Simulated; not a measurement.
# Tb4Bi4, PBE: a self-consistent calculation at fixed positions

Program: an electronic-structure code (development build), plane waves with its own PAW datasets. The cell is disordered. It was generated, and needn't be a real material.

## Input

Lengths are in Å, energies in eV and positions fractional. Keys for the starting density, mixing and convergence are left out.

```yaml
crystal:
  lattice:
    - [5.088388, 1.251715, -0.890888]
    - [-0.226608, 7.510851, -1.545289]
    - [-0.352187, -1.148159, 7.272853]
  atoms:
    - { symbol: Tb, position: [0.129567, 0.654333, 0.993976] }
    - { symbol: Tb, position: [0.684671, 0.830126, 0.320177] }
    - { symbol: Tb, position: [0.40906, 0.193223, 0.01617] }
    - { symbol: Tb, position: [0.451199, 0.724434, 0.669285] }
    - { symbol: Bi, position: [0.996329, 0.275595, 0.64315] }
    - { symbol: Bi, position: [0.901565, 0.987226, 0.789788] }
    - { symbol: Bi, position: [0.917634, 0.387324, 0.267073] }
    - { symbol: Bi, position: [0.442825, 0.273361, 0.47984] }
kpoints:
  mp_grid: { grid: [4, 3, 3], shift: [0.0, 0.5, 0.5] }
magnetization:
  spin_polarized: false
scf:
  occupations: { method: fermi_dirac }
  lower_state_search: "off"
hamiltonian:
  pseudopotentials: { kind: paw }
  xc: pbe
basis:
  ecutwfc: 420
```

## Result

- Free energy: -89341.8728 eV per cell, -11167.7341 eV per atom (its zero depends on the PAW datasets)
- Energy extrapolated to zero smearing: -89340.1601 eV per cell
- Valence electrons: 136
- k-points at the start of the run: 19
- Spin: not polarised

Electrons near each atom are the smooth valence density's integral over a sphere (radii in Å: Tb 1.40, Bi 1.40). The spheres may overlap, only waves up to 11 Å⁻¹ are summed, and the values aren't ionic charges.

| Atom | Electrons |
|---|---|
| Tb 1 | 16.85 |
| Tb 2 | 16.85 |
| Tb 3 | 16.89 |
| Tb 4 | 16.84 |
| Bi 5 | 13.01 |
| Bi 6 | 13.03 |
| Bi 7 | 12.93 |
| Bi 8 | 13.02 |

Long-wave Fourier components of the smooth valence density, as its integral over the cell times exp(-iG·r), in electrons:

| h k l | d, Å | Re | Im |
|---|---|---|---|
| 0 1 0 | 7.089 | 0.91 | -3.74 |
| 0 0 1 | 6.791 | -0.91 | 6.63 |
| 0 1 -1 | 5.900 | 5.76 | -4.56 |
| 1 0 0 | 5.079 | -2.83 | -1.29 |
| 1 1 -1 | 4.573 | -5.67 | -3.57 |
| 1 1 0 | 4.494 | -15.9 | 8.00 |
| 1 0 -1 | 4.476 | -2.54 | -21.3 |
| 0 1 1 | 4.286 | -2.58 | 12.3 |
| 1 -1 0 | 3.840 | -2.42 | 16.8 |
| 1 0 1 | 3.754 | 23.6 | -13.0 |
| 0 2 -1 | 3.638 | -7.92 | -26.8 |
| 0 2 0 | 3.544 | -40.9 | 2.46 |
| 0 1 -2 | 3.515 | -1.02 | -25.9 |
| 1 2 -1 | 3.419 | 2.82 | -9.46 |

This state isn't known to be the ground state.
